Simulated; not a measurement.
# IrCd2Na3O6, r2SCAN: a self-consistent calculation at fixed positions

Program: an electronic-structure code (development build), plane waves with its own PAW datasets. The cell matches entry 2002775 of the Crystallography Open Database, at 1.038 times its volume per atom.

## Input

Lengths are in Å, energies in eV and positions fractional. Keys for the starting density, mixing and convergence are left out.

```yaml
crystal:
  lattice:
    - [2.86704948, 4.95291278, 0.0]
    - [2.86704948, -4.95291278, 0.0]
    - [1.96546038, 0.0, -5.41474924]
  atoms:
    - { symbol: Ir, position: [0.0, 0.0, 0.0] }
    - { symbol: Cd, position: [0.66744, 0.33256, 0.0] }
    - { symbol: Cd, position: [0.33256, 0.66744, 0.0] }
    - { symbol: Na, position: [0.5, 0.5, 0.5] }
    - { symbol: Na, position: [0.8322, 0.1678, 0.5] }
    - { symbol: Na, position: [0.1678, 0.8322, 0.5] }
    - { symbol: O, position: [0.6362, 0.9292, 0.2153] }
    - { symbol: O, position: [0.0708, 0.3638, 0.7847] }
    - { symbol: O, position: [0.3638, 0.0708, 0.7847] }
    - { symbol: O, position: [0.9292, 0.6362, 0.2153] }
    - { symbol: O, position: [0.7788, 0.7788, 0.7946] }
    - { symbol: O, position: [0.2212, 0.2212, 0.2054] }
kpoints:
  mp_grid: { grid: [4, 4, 4], shift: [0.5, 0.5, 0.0] }
magnetization:
  spin_polarized: false
scf:
  occupations: { method: fermi_dirac, width: 0.0142 }
  lower_state_search: "off"
hamiltonian:
  pseudopotentials: { kind: paw }
  xc: r2scan
basis:
  ecutwfc: 500
```

## Result

- Free energy: -36362.9116 eV per cell, -3030.2426 eV per atom (its zero depends on the PAW datasets)
- Energy extrapolated to zero smearing: -36362.9064 eV per cell
- Valence electrons: 120
- k-points at the start of the run: 22
- Spin: not polarised

Electrons near each atom are the smooth valence density's integral over a sphere (radii in Å: Ir 1.40, Cd 1.40, Na 1.40, O 0.95). The spheres may overlap, only waves up to 11 Å⁻¹ are summed, and the values aren't ionic charges.

| Atom | Electrons |
|---|---|
| Ir 1 | 16.27 |
| Cd 2 | 18.72 |
| Cd 3 | 18.72 |
| Na 4 | 8.41 |
| Na 5 | 8.39 |
| Na 6 | 8.39 |
| O 7 | 5.65 |
| O 8 | 5.65 |
| O 9 | 5.65 |
| O 10 | 5.65 |
| O 11 | 5.66 |
| O 12 | 5.66 |

Long-wave Fourier components of the smooth valence density, as its integral over the cell times exp(-iG·r), in electrons:

| h k l | d, Å | Re | Im |
|---|---|---|---|
| 0 0 1 | 5.415 | 32.7 | 0.00 |
| 1 -1 0 | 4.953 | 1.27 | 0.00 |
| 0 1 0 | 4.734 | 1.27 | 0.00 |
| 1 0 0 | 4.734 | 1.27 | 0.00 |
| 0 1 1 | 4.251 | 0.03 | 0.00 |
| 1 0 1 | 4.251 | 0.03 | 0.00 |
| 1 -1 1 | 3.655 | -2.19 | 0.00 |
| 1 -1 -1 | 3.655 | -2.19 | 0.00 |
| 0 1 -1 | 3.130 | -4.67 | 0.00 |
| 1 0 -1 | 3.130 | -4.67 | 0.00 |
| 1 1 1 | 2.828 | 13.6 | 0.00 |
| 1 -2 0 | 2.816 | 13.7 | 0.00 |
| 2 -1 0 | 2.816 | 13.7 | 0.00 |
| 0 1 2 | 2.729 | -7.17 | 0.00 |

This state isn't known to be the ground state.
